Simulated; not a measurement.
# Al2Ag2Te4, PBE0: a self-consistent calculation at fixed positions

Program: an electronic-structure code (development build), plane waves with its own PAW datasets. The cell is strained, with displaced atoms. It was generated, and needn't be a real material.

## Input

Lengths are in Å, energies in eV and positions fractional. Keys for the starting density, mixing and convergence are left out.

```yaml
crystal:
  lattice:
    - [0.00759, 6.238492, -0.015432]
    - [6.43139, 0.00759, -0.045558]
    - [3.262291, 3.137539, -6.104415]
  atoms:
    - { symbol: Al, position: [0.498151, 0.520969, 0.001937] }
    - { symbol: Al, position: [0.287761, 0.755692, 0.495443] }
    - { symbol: Ag, position: [0.985421, 0.986263, 0.02081] }
    - { symbol: Ag, position: [0.748855, 0.273577, 0.491546] }
    - { symbol: Te, position: [0.359301, 0.386032, 0.772751] }
    - { symbol: Te, position: [0.648368, 0.13704, 0.23851] }
    - { symbol: Te, position: [0.854719, 0.855114, 0.763654] }
    - { symbol: Te, position: [0.137395, 0.622371, 0.248658] }
kpoints:
  mp_grid: { grid: [2, 2, 2], shift: [0, 0, 0] }
magnetization:
  spin_polarized: false
scf:
  occupations: { method: gaussian, width: 0.0234 }
hamiltonian:
  pseudopotentials: { kind: paw }
  xc: pbe0
basis:
  ecutwfc: 420
```

## Result

The hybrid ran on the mesh above. Its free energy and density were then corrected to a 3×3×3 mesh, by adding the change that a PBE run showed between the two meshes.

- Free energy: -44199.6747 eV per cell, -5524.9593 eV per atom (its zero depends on the PAW datasets)
- Valence electrons: 108
- k-points at the start of the run: 8
- Spin: not polarised

Electrons near each atom are the smooth valence density's integral over a sphere (radii in Å: Al 1.40, Ag 1.40, Te 1.40). The spheres may overlap, only waves up to 11 Å⁻¹ are summed, and the values aren't ionic charges.

| Atom | Electrons |
|---|---|
| Al 1 | 2.11 |
| Al 2 | 1.87 |
| Ag 3 | 18.18 |
| Ag 4 | 18.11 |
| Te 5 | 14.22 |
| Te 6 | 14.23 |
| Te 7 | 14.22 |
| Te 8 | 14.24 |

Long-wave Fourier components of the smooth valence density, as the integral over the cell of the density times exp(-iG·r), in electrons:

| h k l | d, Å | Re | Im |
|---|---|---|---|
| 0 0 1 | 6.073 | 4.14 | -3.31 |
| 0 1 1 | 5.717 | 13.7 | 12.5 |
| 0 1 0 | 5.651 | 9.70 | -12.2 |
| 1 0 1 | 5.560 | 15.5 | -16.5 |
| 1 0 0 | 5.538 | 14.8 | 17.3 |
| 1 1 1 | 4.483 | 0.17 | -0.90 |
| 1 -1 0 | 4.473 | 0.14 | 2.25 |
| 1 1 2 | 3.630 | 26.8 | -45.2 |
| 1 -1 -1 | 3.612 | 31.5 | -39.4 |
| 1 -1 1 | 3.591 | 31.1 | 44.3 |
| 1 1 0 | 3.584 | 29.5 | 42.8 |
| 0 1 2 | 3.448 | 13.9 | -18.4 |
| 0 1 -1 | 3.405 | 17.4 | 15.9 |
| 1 0 2 | 3.404 | 12.5 | 9.99 |

This state isn't known to be the ground state.
